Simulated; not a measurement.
# Sc3CoC4, r2SCAN +U: a self-consistent calculation at fixed positions

Program: an electronic-structure code (development build), plane waves with its own PAW datasets. The cell is strained, with displaced atoms. It was generated, and needn't be a real material.

## Input

Lengths are in Å, energies in eV and positions fractional. Keys for the starting density, mixing and convergence are left out.

```yaml
crystal:
  lattice:
    - [0.047255, 4.380359, 0.053861]
    - [3.407559, 0.036582, 0.079266]
    - [1.587033, 2.134631, -6.092736]
  atoms:
    - { symbol: Sc, position: [0.98821, 0.498191, 0.99978] }
    - { symbol: Sc, position: [0.690305, 0.691971, 0.626832] }
    - { symbol: Sc, position: [0.316665, 0.315802, 0.37532] }
    - { symbol: Co, position: [0.488508, 0.992213, 0.993569] }
    - { symbol: C, position: [0.05227, 0.876778, 0.250901] }
    - { symbol: C, position: [0.702538, 0.862656, 0.246351] }
    - { symbol: C, position: [0.963086, 0.119605, 0.740711] }
    - { symbol: C, position: [0.300291, 0.125111, 0.748727] }
kpoints:
  mp_grid: { grid: [4, 5, 3], shift: [0.5, 0.0, 0.0] }
magnetization:
  spin_polarized: false
scf:
  occupations: { method: fermi_dirac }
  lower_state_search: "off"
hamiltonian:
  pseudopotentials: { kind: paw }
  xc: r2scan
  hubbard:
    projectors: all-electron-ortho-atomic
    sites: [{ species: Sc, l: d, u_eff: 5.47 }]
basis:
  ecutwfc: 500
```

## Result

- Free energy: -12552.7565 eV per cell, -1569.0946 eV per atom (its zero depends on the PAW datasets)
- Energy extrapolated to zero smearing: -12552.7016 eV per cell
- Valence electrons: 66
- k-points at the start of the run: 30
- Spin: not polarised

Electrons near each atom are the smooth valence density's integral over a sphere (radii in Å: Sc 1.40, Co 1.39, C 1.06). The spheres may overlap, only waves up to 11 Å⁻¹ are summed, and the values aren't ionic charges.

| Atom | Electrons |
|---|---|
| Sc 1 | 9.71 |
| Sc 2 | 9.67 |
| Sc 3 | 9.68 |
| Co 4 | 17.23 |
| C 5 | 4.04 |
| C 6 | 4.06 |
| C 7 | 4.11 |
| C 8 | 4.14 |

Eigenvalues of the Hubbard occupation matrices (for one spin):

- Sc 1 3d: 0.07 0.12 0.15 0.19 0.24
- Sc 2 3d: 0.05 0.13 0.16 0.20 0.23
- Sc 3 3d: 0.05 0.12 0.16 0.21 0.23

Long-wave Fourier components of the smooth valence density, as its integral over the cell times exp(-iG·r), in electrons:

| h k l | d, Å | Re | Im |
|---|---|---|---|
| 0 0 1 | 6.153 | 11.8 | 0.71 |
| 1 0 0 | 4.156 | -8.67 | -0.58 |
| 1 0 1 | 4.095 | -8.66 | -0.77 |
| 0 1 0 | 3.320 | 8.78 | 0.88 |
| 0 1 1 | 3.243 | 8.51 | 1.62 |
| 0 0 2 | 3.076 | 9.19 | 0.66 |
| 1 0 -1 | 3.029 | 1.91 | -0.12 |
| 1 0 2 | 2.959 | 2.33 | -1.88 |
| 1 1 1 | 2.715 | -2.44 | -2.96 |
| 0 1 -1 | 2.680 | 10.3 | -0.18 |
| 1 -1 0 | 2.661 | -2.01 | -0.81 |
| 0 1 2 | 2.563 | 10.2 | 0.65 |
| 1 1 0 | 2.532 | -24.3 | -1.75 |
| 1 -1 1 | 2.462 | -23.8 | -1.01 |

This state isn't known to be the ground state.
